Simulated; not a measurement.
# ZrRh3, PBE with spin-orbit coupling: a self-consistent calculation at fixed positions

Program: an electronic-structure code (development build), plane waves with its own PAW datasets. The cell is a known structure type with other elements put in, then strained and with its atoms displaced. It was generated, and needn't be a real material.

## Input

Lengths are in Å, energies in eV and positions fractional. Keys for the starting density, mixing and convergence are left out.

```yaml
crystal:
  lattice:
    - [3.951602, -0.076994, 0.006864]
    - [-0.076994, 3.881582, -0.077625]
    - [0.006864, -0.077625, 3.972531]
  atoms:
    - { symbol: Zr, position: [0.049299, 0.962691, 0.969386] }
    - { symbol: Rh, position: [0.07776, 0.462026, 0.473735], spin: 1, spin_axis: [0.00173, -0.01954, 0.99981] }
    - { symbol: Rh, position: [0.526321, 0.00986, 0.469145], spin: 1, spin_axis: [0.00173, -0.01954, 0.99981] }
    - { symbol: Rh, position: [0.533465, 0.496504, 0.982714], spin: 1, spin_axis: [0.00173, -0.01954, 0.99981] }
kpoints:
  mp_grid: { grid: [5, 5, 5], shift: [0.0, 0.0, 0.5] }
magnetization:
  noncollinear: true
  spin_orbit: true
scf:
  occupations: { method: fermi_dirac }
hamiltonian:
  pseudopotentials: { kind: paw_fr }
  xc: pbe
basis:
  ecutwfc: 420
```

## Result

- Free energy: -23401.2308 eV per cell, -5850.3077 eV per atom (its zero depends on the PAW datasets)
- Energy extrapolated to zero smearing: -23401.1720 eV per cell
- Valence electrons: 63
- k-points at the start of the run: 125
- Spin: spinor wavefunctions, with every site's spin moment under 0.01 μB

Electrons near each atom are the smooth valence density's integral over a sphere (radii in Å: Zr 1.40, Rh 1.40). The spheres may overlap, only waves up to 11 Å⁻¹ are summed, and the values aren't ionic charges.

| Atom | Electrons |
|---|---|
| Zr 1 | 10.30 |
| Rh 2 | 16.47 |
| Rh 3 | 16.45 |
| Rh 4 | 16.45 |

Long-wave Fourier components of the smooth valence density, as its integral over the cell times exp(-iG·r), in electrons:

| h k l | d, Å | Re | Im |
|---|---|---|---|
| 0 0 1 | 3.970 | -4.94 | -1.72 |
| 1 0 0 | 3.949 | -6.57 | -3.61 |
| 0 1 0 | 3.877 | -5.01 | -2.30 |
| 0 1 -1 | 2.830 | -4.32 | 4.45 |
| 1 -1 0 | 2.823 | -3.11 | 2.60 |
| 1 0 1 | 2.803 | -4.11 | 3.87 |
| 1 0 -1 | 2.797 | -3.37 | 3.11 |
| 0 1 1 | 2.721 | -5.66 | 3.46 |
| 1 1 0 | 2.714 | -4.20 | 2.37 |
| 1 -1 1 | 2.334 | 27.2 | -6.08 |
| 1 1 -1 | 2.268 | 25.9 | -9.81 |
| 1 -1 -1 | 2.268 | 23.0 | -13.8 |
| 1 1 1 | 2.214 | 26.8 | -1.07 |
| 0 0 2 | 1.985 | 21.6 | 7.18 |

This state isn't known to be the ground state.
